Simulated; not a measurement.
# SnNbRh, r2SCAN: a self-consistent calculation at fixed positions

Program: an electronic-structure code (development build), plane waves with its own PAW datasets. The cell is strained, with displaced atoms. It was generated, and needn't be a real material.

## Input

Lengths are in Å, energies in eV and positions fractional. Keys for the starting density, mixing and convergence are left out.

```yaml
crystal:
  lattice:
    - [0.079664, 2.974221, 3.044458]
    - [2.974071, 0.081525, 3.042597]
    - [3.018772, 3.01706, 0.036824]
  atoms:
    - { symbol: Sn, position: [0.228755, 0.263277, 0.274994] }
    - { symbol: Nb, position: [0.026534, 0.018811, 0.997482] }
    - { symbol: Rh, position: [0.478521, 0.497894, 0.520016] }
kpoints:
  mp_grid: { grid: [5, 5, 5], shift: [0.0, 0.0, 0.0] }
magnetization:
  spin_polarized: false
scf:
  occupations: { method: methfessel_paxton, width: 0.2843 }
  lower_state_search: "off"
hamiltonian:
  pseudopotentials: { kind: paw }
  xc: r2scan
basis:
  ecutwfc: 500
```

## Result

- Free energy: -17015.8789 eV per cell, -5671.9596 eV per atom (its zero depends on the PAW datasets)
- Energy extrapolated to zero smearing: -17015.8804 eV per cell
- Valence electrons: 44
- k-points at the start of the run: 63
- Spin: not polarised

Electrons near each atom are the smooth valence density's integral over a sphere (radii in Å: Sn 1.40, Nb 1.40, Rh 1.40). The spheres may overlap, only waves up to 11 Å⁻¹ are summed, and the values aren't ionic charges.

| Atom | Electrons |
|---|---|
| Sn 1 | 13.12 |
| Nb 2 | 11.52 |
| Rh 3 | 16.57 |

Long-wave Fourier components of the smooth valence density, as the integral over the cell of the density times exp(-iG·r), in electrons:

| h k l | d, Å | Re | Im |
|---|---|---|---|
| 1 1 1 | 3.516 | -3.50 | 6.79 |
| 0 0 1 | 3.459 | -5.53 | -7.38 |
| 1 0 0 | 3.391 | -2.93 | -11.8 |
| 0 1 0 | 3.388 | -4.96 | -10.0 |
| 1 1 0 | 3.025 | 8.98 | -0.74 |
| 0 1 1 | 2.954 | 9.26 | 0.08 |
| 1 0 1 | 2.953 | 9.05 | -0.71 |
| 1 1 2 | 2.134 | 16.7 | -3.27 |
| 2 1 1 | 2.126 | 16.6 | -0.48 |
| 1 2 1 | 2.126 | 16.6 | -2.38 |
| 1 0 -1 | 2.102 | 16.3 | 2.69 |
| 0 1 -1 | 2.100 | 16.6 | 0.85 |
| 1 -1 0 | 2.046 | 16.0 | 1.80 |
| 2 2 1 | 1.835 | -3.23 | -7.13 |

This state isn't known to be the ground state.
